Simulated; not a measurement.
# CuO2Ca2Br2, r2SCAN +U: a self-consistent calculation at fixed positions

Program: an electronic-structure code (development build), plane waves with its own PAW datasets. The cell is strained, with displaced atoms. It was generated, and needn't be a real material.

## Input

Lengths are in Å, energies in eV and positions fractional. Keys for the starting density, mixing and convergence are left out.

```yaml
crystal:
  lattice:
    - [0.065209, 3.627725, 0.047615]
    - [3.778047, 0.065209, -0.040405]
    - [2.011635, 1.7404, -8.813971]
  atoms:
    - { symbol: Cu, position: [0.015728, 0.971081, 0.004906], spin: 1.0 }
    - { symbol: O, position: [0.474456, 0.013557, 0.9962] }
    - { symbol: O, position: [0.9939, 0.539147, 0.990319] }
    - { symbol: Ca, position: [0.409897, 0.392398, 0.187991] }
    - { symbol: Ca, position: [0.563529, 0.600193, 0.816931] }
    - { symbol: Br, position: [0.149018, 0.164483, 0.659584] }
    - { symbol: Br, position: [0.830999, 0.817026, 0.327101] }
kpoints:
  mp_grid: { grid: [5, 5, 2], shift: [0.0, 0.0, 0.5] }
magnetization:
  spin_polarized: true
scf:
  occupations: { method: fermi_dirac }
hamiltonian:
  pseudopotentials: { kind: paw }
  xc: r2scan
  hubbard:
    projectors: all-electron-ortho-atomic
    sites: [{ species: Cu, l: d, u_eff: 2.14 }]
basis:
  ecutwfc: 500
```

## Result

- Free energy: -17005.2766 eV per cell, -2429.3252 eV per atom (its zero depends on the PAW datasets)
- Energy extrapolated to zero smearing: -17005.2665 eV per cell
- Valence electrons: 65
- k-points at the start of the run: 25
- Spin: collinear
- Total spin moment of the cell: about 0.7 μB

Electrons near each atom are the smooth valence density's integral over a sphere (radii in Å: Cu 1.40, O 0.95, Ca 1.40, Br 1.40). The spheres may overlap, only waves up to 11 Å⁻¹ are summed, and the values aren't ionic charges. The spin moments are the program's own, from other spheres that don't overlap.

| Atom | Electrons | Spin moment, μB |
|---|---|---|
| Cu 1 | 20.42 | 0.43 |
| O 2 | 5.88 | 0.09 |
| O 3 | 5.86 | 0.09 |
| Ca 4 | 8.53 | 0.00 |
| Ca 5 | 8.57 | 0.00 |
| Br 6 | 6.21 | 0.00 |
| Br 7 | 6.23 | 0.00 |

Eigenvalues of the Hubbard occupation matrices (spin up; spin down):

- Cu 1 3d: 0.93 0.97 0.99 0.99 0.99; 0.53 0.96 0.99 0.99 0.99

Long-wave Fourier components of the smooth valence density, as its integral over the cell times exp(-iG·r), in electrons:

| h k l | d, Å | Re | Im |
|---|---|---|---|
| 0 0 1 | 8.814 | 30.8 | -0.40 |
| 0 0 2 | 4.407 | 12.6 | -0.22 |
| 0 1 1 | 3.708 | 8.42 | 3.32 |
| 0 1 0 | 3.676 | 8.82 | 3.61 |
| 1 0 0 | 3.569 | 8.29 | -2.83 |
| 1 0 1 | 3.533 | 8.95 | -2.73 |
| 0 1 2 | 3.208 | 9.52 | 1.21 |
| 0 1 -1 | 3.146 | 11.1 | 4.05 |
| 1 0 -1 | 3.121 | 9.30 | -1.77 |
| 1 0 2 | 3.050 | 11.6 | -3.29 |
| 0 0 3 | 2.938 | 18.2 | 1.00 |
| 1 1 1 | 2.663 | 19.8 | 2.56 |
| 0 1 3 | 2.605 | 24.8 | 1.52 |
| 1 -1 0 | 2.570 | 18.7 | -5.27 |

This state isn't known to be the ground state.
